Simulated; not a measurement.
# Cl8Zr4, a composed functional: a self-consistent calculation at fixed positions

Program: an electronic-structure code (development build), plane waves with its own PAW datasets. The cell is a known structure type with other elements put in, at an estimated volume. It was generated, and needn't be a real material.

## Input

Lengths are in Å, energies in eV and positions fractional. Keys for the starting density, mixing and convergence are left out.

```yaml
crystal:
  lattice:
    - [3.294058, 0.0, 0.0]
    - [0.0, 6.009751, 0.0]
    - [0.0, 0.0, 13.096348]
  atoms:
    - { symbol: Cl, position: [0.0, 0.2226, 0.8567] }
    - { symbol: Cl, position: [0.5, 0.7774, 0.3567] }
    - { symbol: Zr, position: [0.0, 0.4922, 0.0066] }
    - { symbol: Zr, position: [0.5, 0.5078, 0.5066] }
    - { symbol: Cl, position: [0.0, 0.8824, 0.1135] }
    - { symbol: Cl, position: [0.5, 0.1176, 0.6135] }
    - { symbol: Cl, position: [0.0, 0.6161, 0.651] }
    - { symbol: Cl, position: [0.5, 0.3839, 0.151] }
    - { symbol: Cl, position: [0.0, 0.2745, 0.3945] }
    - { symbol: Cl, position: [0.5, 0.7255, 0.8945] }
    - { symbol: Zr, position: [0.0, 0.8849, 0.5] }
    - { symbol: Zr, position: [0.5, 0.1151, 0.0] }
kpoints:
  mp_grid: { grid: [6, 3, 2], shift: [0.5, 0.5, 0.0] }
magnetization:
  spin_polarized: false
scf:
  occupations: { method: gaussian, width: 0.0223 }
  lower_state_search: "off"
hamiltonian:
  pseudopotentials: { kind: paw }
  xc:
    exchange: { pbe: { weight: 1.0, kappa: 1.079, mu: 0.2511 } }
    correlation: lda
basis:
  ecutwfc: 420
```

## Result

- Free energy: -25880.5017 eV per cell, -2156.7085 eV per atom (its zero depends on the PAW datasets)
- Energy extrapolated to zero smearing: -25880.5017 eV per cell
- Valence electrons: 104
- k-points at the start of the run: 12
- Spin: not polarised

Electrons near each atom are the smooth valence density's integral over a sphere (radii in Å: Cl 1.28, Zr 1.40). The spheres may overlap, only waves up to 11 Å⁻¹ are summed, and the values aren't ionic charges.

| Atom | Electrons |
|---|---|
| Cl 1 | 6.37 |
| Cl 2 | 6.37 |
| Zr 3 | 10.28 |
| Zr 4 | 10.28 |
| Cl 5 | 6.36 |
| Cl 6 | 6.36 |
| Cl 7 | 6.37 |
| Cl 8 | 6.37 |
| Cl 9 | 6.36 |
| Cl 10 | 6.36 |
| Zr 11 | 10.29 |
| Zr 12 | 10.29 |

Long-wave Fourier components of the smooth valence density, as the integral over the cell of the density times exp(-iG·r), in electrons:

| h k l | d, Å | Re | Im |
|---|---|---|---|
| 0 0 2 | 6.548 | 38.1 | -1.59 |
| 0 1 0 | 6.010 | -4.78 | 0.00 |
| 0 1 1 | 5.462 | 0.64 | -10.3 |
| 0 1 -1 | 5.462 | -0.64 | -10.3 |
| 0 1 2 | 4.428 | -1.50 | 1.21 |
| 0 1 -2 | 4.428 | -1.50 | -1.21 |
| 0 1 3 | 3.532 | -1.07 | -3.89 |
| 0 1 -3 | 3.532 | 1.07 | -3.89 |
| 0 0 4 | 3.274 | -1.35 | 0.57 |
| 1 0 1 | 3.195 | 0.04 | 1.89 |
| 1 0 -1 | 3.195 | 0.04 | -1.89 |
| 0 2 0 | 3.005 | 1.04 | 0.00 |
| 0 2 1 | 2.929 | 13.1 | -4.04 |
| 0 2 -1 | 2.929 | -13.1 | -4.04 |

This state isn't known to be the ground state.
